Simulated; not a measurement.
# O2Pa2Br6, PBE with spin-orbit coupling: a self-consistent calculation at fixed positions

Program: an electronic-structure code (development build), plane waves with its own PAW datasets. The cell matches entry 2106490 of the Crystallography Open Database, at 1.030 times its volume per atom.

## Input

Lengths are in Å, energies in eV and positions fractional. Keys for the starting density, mixing and convergence are left out.

```yaml
crystal:
  lattice:
    - [0.0, 3.90974, 0.0]
    - [8.54012, -1.95487, 0.0]
    - [3.784802, 0.0, -8.634313]
  atoms:
    - { symbol: O, position: [0.731, 0.462, 0.579] }
    - { symbol: O, position: [0.269, 0.538, 0.421] }
    - { symbol: Pa, position: [0.196, 0.392, 0.6849] }
    - { symbol: Pa, position: [0.804, 0.608, 0.3151] }
    - { symbol: Br, position: [0.33, 0.66, 0.7505] }
    - { symbol: Br, position: [0.67, 0.34, 0.2495] }
    - { symbol: Br, position: [0.6169, 0.2338, 0.9341] }
    - { symbol: Br, position: [0.3831, 0.7662, 0.0659] }
    - { symbol: Br, position: [0.0479, 0.0958, 0.6497] }
    - { symbol: Br, position: [0.9521, 0.9042, 0.3503] }
kpoints:
  mp_grid: { grid: [5, 3, 2], shift: [0.0, 0.0, 0.0] }
magnetization:
  noncollinear: true
  spin_orbit: true
scf:
  occupations: { method: fermi_dirac }
hamiltonian:
  pseudopotentials: { kind: paw_fr }
  xc: pbe
basis:
  ecutwfc: 420
```

## Result

- Free energy: -45305.3113 eV per cell, -4530.5311 eV per atom (its zero depends on the PAW datasets)
- Energy extrapolated to zero smearing: -45305.3109 eV per cell
- Valence electrons: 80
- k-points at the start of the run: 16
- Spin: spinor wavefunctions, with every site's spin moment under 0.01 μB

Electrons near each atom are the smooth valence density's integral over a sphere (radii in Å: O 0.95, Pa 1.40, Br 1.40). The spheres may overlap, only waves up to 11 Å⁻¹ are summed, and the values aren't ionic charges.

| Atom | Electrons |
|---|---|
| O 1 | 5.81 |
| O 2 | 5.81 |
| Pa 3 | 9.82 |
| Pa 4 | 9.82 |
| Br 5 | 6.13 |
| Br 6 | 6.13 |
| Br 7 | 6.08 |
| Br 8 | 6.08 |
| Br 9 | 6.09 |
| Br 10 | 6.09 |

Long-wave Fourier components of the smooth valence density, as its integral over the cell times exp(-iG·r), in electrons:

| h k l | d, Å | Re | Im |
|---|---|---|---|
| 0 0 1 | 8.634 | -15.0 | 0.00 |
| 0 1 0 | 7.822 | -23.2 | 0.00 |
| 0 1 1 | 7.481 | 25.2 | 0.00 |
| 0 1 -1 | 4.900 | -0.65 | 0.00 |
| 0 1 2 | 4.651 | -1.36 | 0.00 |
| 0 0 2 | 4.317 | -10.4 | 0.00 |
| 0 2 1 | 4.263 | -18.9 | 0.00 |
| 0 2 0 | 3.911 | 3.31 | 0.00 |
| 1 0 0 | 3.793 | 0.99 | 0.00 |
| 1 -1 0 | 3.793 | 0.99 | 0.00 |
| 0 2 2 | 3.740 | 7.30 | 0.00 |
| 1 0 1 | 3.604 | 2.37 | 0.00 |
| 1 -1 -1 | 3.604 | 2.37 | 0.00 |
| 1 0 -1 | 3.355 | -19.9 | 0.00 |

This state isn't known to be the ground state.
